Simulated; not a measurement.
# As2Zn2AuO8, PBEsol: a self-consistent calculation at fixed positions

Program: an electronic-structure code (development build), plane waves with its own PAW datasets. The cell is a known structure type with other elements put in, then strained and with its atoms displaced. It was generated, and needn't be a real material.

## Input

Lengths are in Å, energies in eV and positions fractional. Keys for the starting density, mixing and convergence are left out.

```yaml
crystal:
  lattice:
    - [5.140623, -0.003312, 0.028196]
    - [0.380008, 6.762798, 0.008404]
    - [-1.987071, -1.73197, 4.59604]
  atoms:
    - { symbol: As, position: [0.86608, 0.281614, 0.138369] }
    - { symbol: As, position: [0.143742, 0.725296, 0.871554] }
    - { symbol: Zn, position: [0.228145, 0.186647, 0.73271] }
    - { symbol: Zn, position: [0.784675, 0.812459, 0.262409] }
    - { symbol: Au, position: [0.508558, 0.499312, 0.501687] }
    - { symbol: O, position: [0.636597, 0.153401, 0.799292] }
    - { symbol: O, position: [0.362638, 0.850872, 0.211011] }
    - { symbol: O, position: [0.183751, 0.32755, 0.118513] }
    - { symbol: O, position: [0.823886, 0.672694, 0.881971] }
    - { symbol: O, position: [0.733161, 0.506211, 0.287964] }
    - { symbol: O, position: [0.264756, 0.500496, 0.710739] }
    - { symbol: O, position: [0.911981, 0.121305, 0.346498] }
    - { symbol: O, position: [0.094224, 0.878139, 0.660614] }
kpoints:
  mp_grid: { grid: [4, 3, 4], shift: [0.0, 0.0, 0.0] }
magnetization:
  spin_polarized: false
scf:
  occupations: { method: fermi_dirac }
  lower_state_search: "off"
hamiltonian:
  pseudopotentials: { kind: paw }
  xc: pbesol
basis:
  ecutwfc: 420
```

## Result

- Free energy: -33674.9398 eV per cell, -2590.3800 eV per atom (its zero depends on the PAW datasets)
- Energy extrapolated to zero smearing: -33674.8883 eV per cell
- Valence electrons: 121
- k-points at the start of the run: 26
- Spin: not polarised

Electrons near each atom are the smooth valence density's integral over a sphere (radii in Å: As 1.40, Zn 1.40, Au 1.40, O 0.95). The spheres may overlap, only waves up to 11 Å⁻¹ are summed, and the values aren't ionic charges.

| Atom | Electrons |
|---|---|
| As 1 | 16.53 |
| As 2 | 16.75 |
| Zn 3 | 11.52 |
| Zn 4 | 11.49 |
| Au 5 | 18.33 |
| O 6 | 5.73 |
| O 7 | 5.73 |
| O 8 | 5.76 |
| O 9 | 5.78 |
| O 10 | 5.87 |
| O 11 | 5.86 |
| O 12 | 5.74 |
| O 13 | 5.76 |

Long-wave Fourier components of the smooth valence density, as its integral over the cell times exp(-iG·r), in electrons:

| h k l | d, Å | Re | Im |
|---|---|---|---|
| 0 1 0 | 6.332 | -14.8 | 0.22 |
| 1 0 0 | 4.759 | 9.38 | -0.12 |
| 0 0 1 | 4.609 | 1.41 | -0.34 |
| 0 1 -1 | 4.567 | 11.1 | 0.46 |
| 1 0 -1 | 4.186 | -11.8 | 0.37 |
| 1 1 -1 | 3.969 | 8.01 | 0.72 |
| 1 -1 0 | 3.967 | 12.2 | -1.75 |
| 1 1 0 | 3.660 | 15.1 | -0.77 |
| 0 1 1 | 3.226 | 3.72 | 0.88 |
| 0 2 -1 | 3.183 | -53.5 | 0.32 |
| 0 2 0 | 3.166 | -17.5 | 0.56 |
| 1 -1 -1 | 3.154 | -40.7 | 0.51 |
| 1 2 -1 | 2.890 | 16.0 | -0.31 |
| 1 -1 1 | 2.878 | -8.82 | 0.15 |

This state isn't known to be the ground state.
